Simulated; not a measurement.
# ZnAgCs2Br6, Hartree-Fock: a self-consistent calculation at fixed positions

Program: an electronic-structure code (development build), plane waves with its own PAW datasets. The cell is a known structure type with other elements put in, then strained and with its atoms displaced. It was generated, and needn't be a real material.

## Input

Lengths are in Å, energies in eV and positions fractional. Keys for the starting density, mixing and convergence are left out.

```yaml
crystal:
  lattice:
    - [0.059524, 5.071867, 5.340404]
    - [5.472811, -0.109449, 5.509377]
    - [5.311309, 5.079337, 0.052053]
  atoms:
    - { symbol: Zn, position: [0.981693, 0.018842, 0.005948] }
    - { symbol: Ag, position: [0.535188, 0.481189, 0.494118] }
    - { symbol: Cs, position: [0.227044, 0.255087, 0.252451] }
    - { symbol: Cs, position: [0.748935, 0.74494, 0.758974] }
    - { symbol: Br, position: [0.232527, 0.760783, 0.266512] }
    - { symbol: Br, position: [0.254731, 0.724846, 0.756678] }
    - { symbol: Br, position: [0.742941, 0.23754, 0.75915] }
    - { symbol: Br, position: [0.76546, 0.25298, 0.213137] }
    - { symbol: Br, position: [0.26493, 0.261399, 0.746791] }
    - { symbol: Br, position: [0.743328, 0.737859, 0.239909] }
kpoints:
  mp_grid: { grid: [2, 2, 2], shift: [0, 0, 0] }
magnetization:
  spin_polarized: false
scf:
  occupations: { method: fermi_dirac }
hamiltonian:
  pseudopotentials: { kind: paw }
  xc: hf
basis:
  ecutwfc: 420
```

## Result

The hybrid ran on the mesh above. Its free energy and density were then corrected to a 3×3×3 mesh, by adding the change that a PBE run showed between the two meshes.

- Free energy: -38498.0431 eV per cell, -3849.8043 eV per atom (its zero depends on the PAW datasets)
- Valence electrons: 91
- k-points at the start of the run: 8
- Spin: not polarised

Electrons near each atom are the smooth valence density's integral over a sphere (radii in Å: Zn 1.40, Ag 1.40, Cs 1.40, Br 1.40). The spheres may overlap, only waves up to 11 Å⁻¹ are summed, and the values aren't ionic charges.

| Atom | Electrons |
|---|---|
| Zn 1 | 10.89 |
| Ag 2 | 18.10 |
| Cs 3 | 6.67 |
| Cs 4 | 6.67 |
| Br 5 | 6.14 |
| Br 6 | 6.17 |
| Br 7 | 6.22 |
| Br 8 | 6.24 |
| Br 9 | 6.16 |
| Br 10 | 6.18 |

Long-wave Fourier components of the smooth valence density, as its integral over the cell times exp(-iG·r), in electrons:

| h k l | d, Å | Re | Im |
|---|---|---|---|
| 0 1 0 | 6.279 | -7.76 | -3.24 |
| 1 1 1 | 6.105 | -9.45 | 0.63 |
| 0 0 1 | 6.035 | -4.46 | -0.80 |
| 1 0 0 | 6.024 | -5.06 | 4.87 |
| 1 1 0 | 5.394 | 25.2 | -1.43 |
| 0 1 1 | 5.358 | 24.8 | -0.75 |
| 1 0 1 | 5.129 | 24.8 | -2.12 |
| 1 2 1 | 3.881 | 24.4 | -1.95 |
| 0 1 -1 | 3.758 | 23.8 | 0.17 |
| 1 -1 0 | 3.740 | 23.0 | -1.72 |
| 1 0 -1 | 3.726 | 23.3 | 1.73 |
| 2 1 1 | 3.677 | 23.4 | -2.68 |
| 1 1 2 | 3.671 | 23.8 | -1.58 |
| 1 2 0 | 3.299 | -3.97 | -1.37 |

This state isn't known to be the ground state.
